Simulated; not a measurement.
# Ir4Gd2, r2SCAN: a self-consistent calculation at fixed positions

Program: an electronic-structure code (development build), plane waves with its own PAW datasets. The cell is a known structure type with other elements put in, then strained and with its atoms displaced. It was generated, and needn't be a real material.

## Input

Lengths are in Å, energies in eV and positions fractional. Keys for the starting density, mixing and convergence are left out.

```yaml
crystal:
  lattice:
    - [0.045236, 3.974676, 3.951414]
    - [3.945019, 0.045684, 3.950966]
    - [3.986437, 4.015646, 0.004267]
  atoms:
    - { symbol: Ir, position: [0.652891, 0.605257, 0.621062] }
    - { symbol: Ir, position: [0.14409, 0.615318, 0.593201] }
    - { symbol: Ir, position: [0.633511, 0.641222, 0.078063] }
    - { symbol: Ir, position: [0.615708, 0.114268, 0.628319] }
    - { symbol: Gd, position: [0.015922, 0.022372, 0.958746] }
    - { symbol: Gd, position: [0.227634, 0.213146, 0.315716] }
kpoints:
  mp_grid: { grid: [4, 4, 4], shift: [0.5, 0.0, 0.5] }
magnetization:
  spin_polarized: false
scf:
  occupations: { method: fermi_dirac }
  lower_state_search: standard
hamiltonian:
  pseudopotentials: { kind: paw }
  xc: r2scan
basis:
  ecutwfc: 500
```

## Result

- Free energy: -66474.4981 eV per cell, -11079.0830 eV per atom (its zero depends on the PAW datasets)
- Energy extrapolated to zero smearing: -66474.2945 eV per cell
- Valence electrons: 104
- k-points at the start of the run: 32
- Spin: not polarised

Electrons near each atom are the smooth valence density's integral over a sphere (radii in Å: Ir 1.40, Gd 1.40). The spheres may overlap, only waves up to 11 Å⁻¹ are summed, and the values aren't ionic charges.

| Atom | Electrons |
|---|---|
| Ir 1 | 15.92 |
| Ir 2 | 15.91 |
| Ir 3 | 15.89 |
| Ir 4 | 15.93 |
| Gd 5 | 15.84 |
| Gd 6 | 15.85 |

Long-wave Fourier components of the smooth valence density, as its integral over the cell times exp(-iG·r), in electrons:

| h k l | d, Å | Re | Im |
|---|---|---|---|
| 1 1 1 | 4.603 | -0.42 | -8.56 |
| 0 0 1 | 4.596 | -10.6 | 10.9 |
| 1 0 0 | 4.533 | -2.65 | 4.23 |
| 0 1 0 | 4.533 | -2.13 | 3.28 |
| 1 0 1 | 3.972 | -5.05 | 5.26 |
| 1 1 0 | 3.949 | -2.87 | -7.67 |
| 0 1 1 | 3.942 | 2.21 | 4.14 |
| 1 1 2 | 2.829 | 18.7 | -1.70 |
| 2 1 1 | 2.802 | 19.5 | 4.19 |
| 0 1 -1 | 2.799 | 17.4 | 4.55 |
| 1 2 1 | 2.791 | 19.3 | 0.33 |
| 1 0 -1 | 2.789 | 18.2 | 6.73 |
| 1 -1 0 | 2.768 | 19.0 | -1.00 |
| 2 1 2 | 2.408 | 17.5 | -15.4 |

This state isn't known to be the ground state.
